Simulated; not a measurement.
# Cl6Ni2, a composed functional: a self-consistent calculation at fixed positions

Program: an electronic-structure code (development build), plane waves with its own PAW datasets. The cell is a known structure type with other elements put in, then strained and with its atoms displaced. It was generated, and needn't be a real material.

## Input

Lengths are in Å, energies in eV and positions fractional. Keys for the starting density, mixing and convergence are left out.

```yaml
crystal:
  lattice:
    - [6.190612, 0.007942, 0.006729]
    - [-3.088428, 5.336416, -0.003496]
    - [0.00621, -0.000141, 5.689533]
  atoms:
    - { symbol: Cl, position: [0.310644, 0.003898, 0.270008] }
    - { symbol: Cl, position: [0.327811, 0.311728, 0.738207] }
    - { symbol: Cl, position: [0.991937, 0.302661, 0.243471] }
    - { symbol: Cl, position: [0.703226, 0.022137, 0.747097] }
    - { symbol: Cl, position: [0.67311, 0.688204, 0.264624] }
    - { symbol: Cl, position: [0.999101, 0.691881, 0.752622] }
    - { symbol: Ni, position: [0.997702, 0.976259, 0.022943] }
    - { symbol: Ni, position: [0.990951, 0.981584, 0.52893] }
kpoints:
  mp_grid: { grid: [4, 4, 3], shift: [0.0, 0.0, 0.5] }
magnetization:
  spin_polarized: false
scf:
  occupations: { method: cold, width: 0.0141 }
  lower_state_search: "off"
hamiltonian:
  pseudopotentials: { kind: paw }
  xc: { exchange: { slater: 0.35, b88: 0.65 }, correlation: lda }
basis:
  ecutwfc: 420
```

## Result

- Free energy: -18173.9597 eV per cell, -2271.7450 eV per atom (its zero depends on the PAW datasets)
- Energy extrapolated to zero smearing: -18173.9597 eV per cell
- Valence electrons: 78
- k-points at the start of the run: 26
- Spin: not polarised

Electrons near each atom are the smooth valence density's integral over a sphere (radii in Å: Cl 1.28, Ni 1.38). The spheres may overlap, only waves up to 11 Å⁻¹ are summed, and the values aren't ionic charges.

| Atom | Electrons |
|---|---|
| Cl 1 | 6.12 |
| Cl 2 | 6.08 |
| Cl 3 | 6.09 |
| Cl 4 | 6.11 |
| Cl 5 | 6.12 |
| Cl 6 | 6.17 |
| Ni 7 | 17.39 |
| Ni 8 | 17.53 |

Long-wave Fourier components of the smooth valence density, as its integral over the cell times exp(-iG·r), in electrons:

| h k l | d, Å | Re | Im |
|---|---|---|---|
| 0 0 1 | 5.689 | -1.35 | 0.65 |
| 1 0 0 | 5.362 | 34.4 | 1.62 |
| 1 -1 0 | 5.350 | 34.9 | -3.32 |
| 0 1 0 | 5.340 | 35.0 | 3.25 |
| 1 0 1 | 3.906 | 0.57 | 0.66 |
| 1 -1 1 | 3.901 | 0.24 | -0.21 |
| 1 0 -1 | 3.898 | 1.41 | -1.11 |
| 0 1 -1 | 3.894 | -0.81 | -0.07 |
| 1 -1 -1 | 3.894 | -1.50 | -0.89 |
| 0 1 1 | 3.894 | -0.04 | 0.75 |
| 2 -1 0 | 3.095 | 15.2 | -1.72 |
| 1 1 0 | 3.090 | 18.1 | 4.72 |
| 1 -2 0 | 3.083 | 16.0 | -6.50 |
| 0 0 2 | 2.845 | 5.76 | -7.83 |

This state isn't known to be the ground state.
